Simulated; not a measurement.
# ScNi5, a composed functional +U: a self-consistent calculation at fixed positions

Program: an electronic-structure code (development build), plane waves with its own PAW datasets. The cell matches entry 1538129 of the Crystallography Open Database, at 0.980 times its volume per atom.

## Input

Lengths are in Å, energies in eV and positions fractional. Keys for the starting density, mixing and convergence are left out.

```yaml
crystal:
  lattice:
    - [4.70805933, 0.0, 0.0]
    - [-2.35402967, 4.07729857, 0.0]
    - [0.0, 0.0, 3.7346631]
  atoms:
    - { symbol: Sc, position: [0.0, 0.0, 0.0] }
    - { symbol: Ni, position: [0.5, 0.0, 0.5] }
    - { symbol: Ni, position: [0.5, 0.5, 0.5] }
    - { symbol: Ni, position: [0.0, 0.5, 0.5] }
    - { symbol: Ni, position: [0.3333, 0.6667, 0.0] }
    - { symbol: Ni, position: [0.6666, 0.3333, 0.0] }
kpoints:
  mp_grid: { grid: [5, 5, 5], shift: [0.0, 0.0, 0.0] }
magnetization:
  spin_polarized: false
scf:
  occupations: { method: gaussian, width: 0.1002 }
  lower_state_search: "off"
hamiltonian:
  pseudopotentials: { kind: paw }
  xc: { exchange: rpbe, correlation: vwn5 }
  hubbard:
    projectors: all-electron-ortho-atomic
    sites: [{ species: Ni, l: d, u_eff: 5.5 }]
basis:
  ecutwfc: 420
```

## Result

- Free energy: -31528.1471 eV per cell, -5254.6912 eV per atom (its zero depends on the PAW datasets)
- Energy extrapolated to zero smearing: -31528.1283 eV per cell
- Valence electrons: 101
- k-points at the start of the run: 27
- Spin: not polarised

Electrons near each atom are the smooth valence density's integral over a sphere (radii in Å: Sc 1.40, Ni 1.38). The spheres may overlap, only waves up to 11 Å⁻¹ are summed, and the values aren't ionic charges.

| Atom | Electrons |
|---|---|
| Sc 1 | 9.48 |
| Ni 2 | 18.20 |
| Ni 3 | 18.20 |
| Ni 4 | 18.20 |
| Ni 5 | 18.23 |
| Ni 6 | 18.23 |

Eigenvalues of the Hubbard occupation matrices (for one spin):

- Ni 2 3d: 0.84 0.92 0.92 0.92 0.94
- Ni 3 3d: 0.84 0.92 0.92 0.92 0.94
- Ni 4 3d: 0.84 0.92 0.92 0.92 0.94
- Ni 5 3d: 0.89 0.89 0.91 0.93 0.93
- Ni 6 3d: 0.89 0.89 0.91 0.93 0.93

Long-wave Fourier components of the smooth valence density, as its integral over the cell times exp(-iG·r), in electrons:

| h k l | d, Å | Re | Im |
|---|---|---|---|
| 1 0 0 | 4.077 | -23.1 | 0.00 |
| 1 -1 0 | 4.077 | -23.1 | 0.00 |
| 0 1 0 | 4.077 | -23.1 | 0.00 |
| 0 0 1 | 3.735 | -7.54 | 0.00 |
| 1 0 1 | 2.754 | 5.83 | 0.00 |
| 1 0 -1 | 2.754 | 5.83 | 0.00 |
| 1 -1 1 | 2.754 | 5.83 | 0.00 |
| 1 -1 -1 | 2.754 | 5.83 | 0.00 |
| 0 1 1 | 2.754 | 5.84 | 0.00 |
| 0 1 -1 | 2.754 | 5.84 | 0.00 |
| 2 -1 0 | 2.354 | 16.8 | 0.01 |
| 1 1 0 | 2.354 | 16.8 | 0.01 |
| 1 -2 0 | 2.354 | 16.8 | 0.01 |
| 2 0 0 | 2.039 | 25.6 | -0.01 |

This state isn't known to be the ground state.
